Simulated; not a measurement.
# Ti4O6, PBE +U: a self-consistent calculation at fixed positions

Program: an electronic-structure code (development build), plane waves with its own PAW datasets. The cell is strained, with displaced atoms. It was generated, and needn't be a real material.

## Input

Lengths are in Å, energies in eV and positions fractional. Keys for the starting density, mixing and convergence are left out.

```yaml
crystal:
  lattice:
    - [5.52615498, 0.02154057, -0.02279312]
    - [3.04153066, 4.65106406, -0.03954758]
    - [3.01203029, 1.62709168, 4.34167996]
  atoms:
    - { symbol: Ti, position: [0.10003491, 0.10846813, 0.08046758], spin: 1.0 }
    - { symbol: Ti, position: [0.38543653, 0.39943992, 0.41121033], spin: 1.0 }
    - { symbol: Ti, position: [0.88414733, 0.91952103, 0.90981468], spin: 1.0 }
    - { symbol: Ti, position: [0.59691288, 0.61931498, 0.59228999], spin: 1.0 }
    - { symbol: O, position: [0.68535475, 0.81139244, 0.24589341] }
    - { symbol: O, position: [0.2360933, 0.70014186, 0.81840337] }
    - { symbol: O, position: [0.79553069, 0.23370785, 0.72046831] }
    - { symbol: O, position: [0.28605204, 0.20348325, 0.76355505] }
    - { symbol: O, position: [0.74244394, 0.30712906, 0.20783453] }
    - { symbol: O, position: [0.21292839, 0.76464089, 0.3092009] }
kpoints:
  mp_grid: { grid: [4, 4, 4], shift: [0.0, 0.0, 0.0] }
magnetization:
  spin_polarized: true
scf:
  occupations: { method: fermi_dirac }
hamiltonian:
  pseudopotentials: { kind: paw }
  xc: pbe
  hubbard:
    projectors: all-electron-ortho-atomic
    sites: [{ species: Ti, l: d, u: 3.62, j: 0.53 }]
    double_counting: amf
basis:
  ecutwfc: 420
```

## Result

- Free energy: -13392.5788 eV per cell, -1339.2579 eV per atom (its zero depends on the PAW datasets)
- Energy extrapolated to zero smearing: -13392.5766 eV per cell
- Valence electrons: 84
- k-points at the start of the run: 36
- Spin: collinear
- Total spin moment of the cell: about 0.0 μB

Electrons near each atom are the smooth valence density's integral over a sphere (radii in Å: Ti 1.40, O 0.95). The spheres may overlap, only waves up to 11 Å⁻¹ are summed, and the values aren't ionic charges. The spin moments are the program's own, from other spheres that don't overlap.

| Atom | Electrons | Spin moment, μB |
|---|---|---|
| Ti 1 | 15.45 | 0.08 |
| Ti 2 | 14.62 | -0.21 |
| Ti 3 | 15.97 | -0.08 |
| Ti 4 | 14.13 | 0.22 |
| O 5 | 6.35 | 0.00 |
| O 6 | 6.15 | 0.00 |
| O 7 | 6.40 | -0.01 |
| O 8 | 6.51 | 0.00 |
| O 9 | 6.18 | 0.00 |
| O 10 | 6.15 | 0.00 |

Long-wave Fourier components of the smooth valence density, as its integral over the cell times exp(-iG·r), in electrons:

| h k l | d, Å | Re | Im |
|---|---|---|---|
| 1 1 1 | 4.620 | 0.33 | 0.09 |
| 0 0 1 | 4.363 | 1.70 | 0.55 |
| 0 1 0 | 4.359 | 2.16 | -0.53 |
| 1 0 0 | 4.322 | -0.42 | -0.45 |
| 1 1 0 | 3.851 | 18.4 | -0.37 |
| 1 0 1 | 3.808 | 20.7 | 2.35 |
| 0 1 1 | 3.803 | 21.6 | -1.28 |
| 1 2 1 | 2.773 | -29.8 | 1.70 |
| 1 1 2 | 2.760 | -27.6 | 2.56 |
| 2 1 1 | 2.756 | -30.2 | -0.29 |
| 0 1 -1 | 2.662 | 17.2 | -2.50 |
| 1 0 -1 | 2.643 | 18.0 | -0.49 |
| 1 -1 0 | 2.627 | 17.4 | 3.79 |
| 2 2 1 | 2.383 | -2.38 | 0.28 |

This state isn't known to be the ground state.
